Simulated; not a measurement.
# RhHf, a composed functional +U: a self-consistent calculation at fixed positions

Program: an electronic-structure code (development build), plane waves with its own PAW datasets. The cell is strained, with displaced atoms. It was generated, and needn't be a real material.

## Input

Lengths are in Å, energies in eV and positions fractional. Keys for the starting density, mixing and convergence are left out.

```yaml
crystal:
  lattice:
    - [3.354716, -0.029185, 0.081542]
    - [-0.029185, 3.269911, 0.043121]
    - [0.081542, 0.043121, 3.343353]
  atoms:
    - { symbol: Rh, position: [0.526133, 0.525375, 0.501708] }
    - { symbol: Hf, position: [0.988405, 0.008491, 0.020737] }
kpoints:
  mp_grid: { grid: [5, 6, 5], shift: [0.5, 0.5, 0.5] }
magnetization:
  spin_polarized: false
scf:
  occupations: { method: fermi_dirac }
  lower_state_search: "off"
hamiltonian:
  pseudopotentials: { kind: paw }
  xc:
    exchange: { pbe: { weight: 1.0, kappa: 1.181, mu: 0.1736 } }
    correlation: pbe
  hubbard:
    projectors: atomic
    sites: [{ species: Rh, l: d, u: 2.7, j: 0.87 }]
basis:
  ecutwfc: 420
```

## Result

- Free energy: -22034.5909 eV per cell, -11017.2955 eV per atom (its zero depends on the PAW datasets)
- Energy extrapolated to zero smearing: -22034.5618 eV per cell
- Valence electrons: 43
- k-points at the start of the run: 75
- Spin: not polarised

Electrons near each atom are the smooth valence density's integral over a sphere (radii in Å: Rh 1.40, Hf 1.40). The spheres may overlap, only waves up to 11 Å⁻¹ are summed, and the values aren't ionic charges.

| Atom | Electrons |
|---|---|
| Rh 1 | 16.37 |
| Hf 2 | 23.92 |

Eigenvalues of the Hubbard occupation matrices (for one spin):

- Rh 1 4d: 0.86 0.88 0.92 0.92 0.93

Long-wave Fourier components of the smooth valence density, as its integral over the cell times exp(-iG·r), in electrons:

| h k l | d, Å | Re | Im |
|---|---|---|---|
| 1 0 0 | 3.351 | 6.95 | 3.30 |
| 0 0 1 | 3.340 | 6.66 | -2.30 |
| 0 1 0 | 3.269 | 6.87 | 0.87 |
| 1 0 1 | 2.426 | 23.2 | -2.35 |
| 0 1 1 | 2.368 | 22.5 | -4.05 |
| 1 -1 0 | 2.362 | 22.7 | 1.77 |
| 1 1 0 | 2.318 | 21.9 | -2.33 |
| 1 0 -1 | 2.310 | 21.8 | 1.59 |
| 0 1 -1 | 2.305 | 22.0 | -0.13 |
| 1 1 1 | 1.954 | 5.76 | 0.78 |
| 1 -1 1 | 1.942 | 5.46 | 0.05 |
| 1 -1 -1 | 1.915 | 5.02 | 2.89 |
| 1 1 -1 | 1.859 | 5.44 | 3.44 |
| 2 0 0 | 1.676 | 14.0 | -0.19 |

This state isn't known to be the ground state.
